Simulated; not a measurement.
# Ru2YbZn2, LDA: a self-consistent calculation at fixed positions

Program: an electronic-structure code (development build), plane waves with its own PAW datasets. The cell is a known structure type with other elements put in, at an estimated volume. It was generated, and needn't be a real material.

## Input

Lengths are in Å, energies in eV and positions fractional. Keys for the starting density, mixing and convergence are left out.

```yaml
crystal:
  lattice:
    - [0.0, 4.08944339, 0.0]
    - [4.08944339, 0.0, 0.0]
    - [2.04472219, 2.04472219, -4.68134092]
  atoms:
    - { symbol: Ru, position: [0.75, 0.25, 0.5], spin: 2, spin_axis: [-0.67436, -0.72318, 0.14914] }
    - { symbol: Ru, position: [0.25, 0.75, 0.5], spin: 2, spin_axis: [0.33805, -0.03918, 0.94031] }
    - { symbol: Yb, position: [0.0, 0.0, 0.0], spin: 1, spin_axis: [0.43689, 0.85194, -0.28865] }
    - { symbol: Zn, position: [0.375, 0.375, 0.25] }
    - { symbol: Zn, position: [0.625, 0.625, 0.75] }
kpoints:
  mp_grid: { grid: [5, 5, 4], shift: [0.0, 0.0, 0.5] }
magnetization:
  noncollinear: true
  spin_orbit: false
scf:
  occupations: { method: fermi_dirac }
hamiltonian:
  pseudopotentials: { kind: paw }
  xc: lda
basis:
  ecutwfc: 420
```

## Result

- Free energy: -31568.9859 eV per cell, -6313.7972 eV per atom (its zero depends on the PAW datasets)
- Energy extrapolated to zero smearing: -31568.8599 eV per cell
- Valence electrons: 80
- k-points at the start of the run: 50
- Spin: spinor wavefunctions, with every site's spin moment under 0.01 μB

Electrons near each atom are the smooth valence density's integral over a sphere (radii in Å: Ru 1.40, Yb 1.40, Zn 1.40). The spheres may overlap, only waves up to 11 Å⁻¹ are summed, and the values aren't ionic charges.

| Atom | Electrons |
|---|---|
| Ru 1 | 15.35 |
| Ru 2 | 15.35 |
| Yb 3 | 22.13 |
| Zn 4 | 12.16 |
| Zn 5 | 12.16 |

Long-wave Fourier components of the smooth valence density, as its integral over the cell times exp(-iG·r), in electrons:

| h k l | d, Å | Re | Im |
|---|---|---|---|
| 0 0 1 | 4.681 | -5.75 | 0.00 |
| 0 1 0 | 3.748 | 5.11 | 0.00 |
| 0 1 1 | 3.748 | 5.11 | 0.00 |
| 1 0 0 | 3.748 | 5.11 | 0.00 |
| 1 0 1 | 3.748 | 5.11 | 0.00 |
| 1 1 1 | 2.892 | 13.9 | 0.00 |
| 1 -1 0 | 2.892 | 13.9 | 0.00 |
| 0 1 2 | 2.481 | 25.0 | 0.00 |
| 0 1 -1 | 2.481 | 25.0 | 0.00 |
| 1 0 2 | 2.481 | 25.0 | 0.00 |
| 1 0 -1 | 2.481 | 25.0 | 0.00 |
| 1 1 0 | 2.460 | 29.9 | 0.00 |
| 1 1 2 | 2.460 | 29.9 | 0.00 |
| 1 -1 1 | 2.460 | 29.9 | 0.00 |

This state isn't known to be the ground state.
